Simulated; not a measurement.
# TaO2H2I2, a composed functional: a self-consistent calculation at fixed positions

Program: an electronic-structure code (development build), plane waves with its own PAW datasets. The system is an isolated atom, molecule or cluster in a periodic box.

## Input

Lengths are in Å, energies in eV and positions fractional. Keys for the starting density, mixing and convergence are left out.

```yaml
crystal:
  lattice:
    - [16.281535, 0.0, 0.0]
    - [0.0, 15.751846, 0.0]
    - [0.0, 0.0, 15.476981]
  atoms:
    - { symbol: Ta, position: [0.470305478, 0.475964795, 0.505749367] }
    - { symbol: O, position: [0.41830561, 0.368249629, 0.569173962] }
    - { symbol: H, position: [0.385708885, 0.385629054, 0.625210392] }
    - { symbol: O, position: [0.419162341, 0.476944214, 0.375121552] }
    - { symbol: H, position: [0.356269338, 0.480700055, 0.374789608] }
    - { symbol: I, position: [0.643730662, 0.463943922, 0.499367049] }
    - { symbol: I, position: [0.425160003, 0.631750371, 0.592232192] }
kpoints:
  mp_grid: { grid: [1, 1, 1], shift: [0, 0, 0] }
magnetization:
  spin_polarized: false
scf:
  occupations: { method: fermi_dirac }
hamiltonian:
  pseudopotentials: { kind: paw }
  xc:
    exchange: pbe
    correlation: pbe
    exx: { coeff: 0.264, omega: 0.266 }
total_charge: 1
basis:
  ecutwfc: 420
```

## Result

- Free energy: -26127.7912 eV per cell, -3732.5416 eV per atom (its zero depends on the PAW datasets)
- Valence electrons: 60
- k-points at the start of the run: 1
- Spin: not polarised

Electrons near each atom are the smooth valence density's integral over a sphere (radii in Å: Ta 1.40, O 0.95, H 0.66, I 1.40). The spheres may overlap, only waves up to 11 Å⁻¹ are summed, and the values aren't ionic charges.

| Atom | Electrons |
|---|---|
| Ta 1 | 10.53 |
| O 2 | 5.67 |
| H 3 | 0.83 |
| O 4 | 5.68 |
| H 5 | 0.89 |
| I 6 | 14.97 |
| I 7 | 14.96 |

Long-wave Fourier components of the smooth valence density, as its integral over the cell times exp(-iG·r), in electrons:

| h k l | d, Å | Re | Im |
|---|---|---|---|
| 1 0 0 | 16.282 | -48.6 | -3.86 |
| 0 1 0 | 15.752 | -50.6 | 0.61 |
| 0 0 1 | 15.477 | -53.2 | 7.59 |
| 1 1 0 | 11.321 | 45.5 | -0.85 |
| 1 -1 0 | 11.321 | 35.8 | 2.17 |
| 1 0 1 | 11.217 | 46.0 | -5.55 |
| 1 0 -1 | 11.217 | 39.6 | 7.96 |
| 0 1 1 | 11.040 | 40.4 | -3.17 |
| 0 1 -1 | 11.040 | 50.0 | 4.21 |
| 1 1 1 | 9.137 | -37.5 | 7.29 |
| 1 1 -1 | 9.137 | -43.2 | -3.56 |
| 1 -1 1 | 9.137 | -37.5 | 2.23 |
| 1 -1 -1 | 9.137 | -26.1 | -0.39 |
| 2 0 0 | 8.141 | 22.2 | 12.9 |

This state isn't known to be the ground state.
